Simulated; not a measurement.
# O2AgCu, a composed functional: a self-consistent calculation at fixed positions

Program: an electronic-structure code (development build), plane waves with its own PAW datasets. The cell is a known structure type with other elements put in, at an estimated volume. It was generated, and needn't be a real material.

## Input

Lengths are in Å, energies in eV and positions fractional. Keys for the starting density, mixing and convergence are left out.

```yaml
crystal:
  lattice:
    - [1.49013979, 2.58099814, 0.0]
    - [-1.49013979, 2.58099814, 0.0]
    - [0.0, -1.72066207, 6.15411718]
  atoms:
    - { symbol: O, position: [0.125, 0.125, 0.375], spin: 0.0 }
    - { symbol: O, position: [0.875, 0.875, 0.625], spin: 0.0 }
    - { symbol: Ag, position: [0.0, 0.0, 0.0], spin: 0.0 }
    - { symbol: Cu, position: [0.5, 0.5, 0.5], spin: 1.0 }
kpoints:
  mp_grid: { grid: [7, 7, 3], shift: [0, 0, 0] }
magnetization:
  spin_polarized: true
scf:
  occupations: { method: cold, width: 0.0229 }
hamiltonian:
  pseudopotentials: { kind: paw }
  xc: { exchange: pbe, correlation: pbe, exx: { coeff: 0.311 } }
basis:
  ecutwfc: 420
```

## Result

- Free energy: -15347.4385 eV per cell, -3836.8596 eV per atom (its zero depends on the PAW datasets)
- Energy extrapolated to zero smearing: -15347.4385 eV per cell
- Valence electrons: 50
- k-points at the start of the run: 44
- Spin: collinear
- Total spin moment of the cell: about 2.0 μB

Electrons near each atom are the smooth valence density's integral over a sphere (radii in Å: O 0.95, Ag 1.40, Cu 1.40). The spheres may overlap, only waves up to 11 Å⁻¹ are summed, and the values aren't ionic charges. The spin moments are the program's own, from other spheres that don't overlap.

| Atom | Electrons | Spin moment, μB |
|---|---|---|
| O 1 | 5.73 | 0.42 |
| O 2 | 5.73 | 0.42 |
| Ag 3 | 17.92 | 0.01 |
| Cu 4 | 20.12 | 1.15 |

Long-wave Fourier components of the smooth valence density, as the integral over the cell of the density times exp(-iG·r), in electrons:

| h k l | d, Å | Re | Im |
|---|---|---|---|
| 0 0 1 | 6.154 | -8.51 | 0.00 |
| 0 0 2 | 3.077 | 27.3 | 0.00 |
| 0 1 0 | 2.556 | 3.49 | 0.00 |
| 1 1 -1 | 2.556 | 3.49 | 0.00 |
| 1 0 0 | 2.556 | 3.49 | 0.00 |
| 1 1 0 | 2.486 | 23.9 | 0.00 |
| 0 1 -1 | 2.486 | 23.9 | 0.00 |
| 1 0 -1 | 2.486 | 23.9 | 0.00 |
| 0 1 1 | 2.253 | 15.1 | 0.00 |
| 1 1 -2 | 2.253 | 15.1 | 0.00 |
| 1 0 1 | 2.253 | 15.1 | 0.00 |
| 0 1 -2 | 2.115 | -7.29 | 0.00 |
| 1 1 1 | 2.115 | -7.29 | 0.00 |
| 1 0 -2 | 2.115 | -7.29 | 0.00 |

This state isn't known to be the ground state.
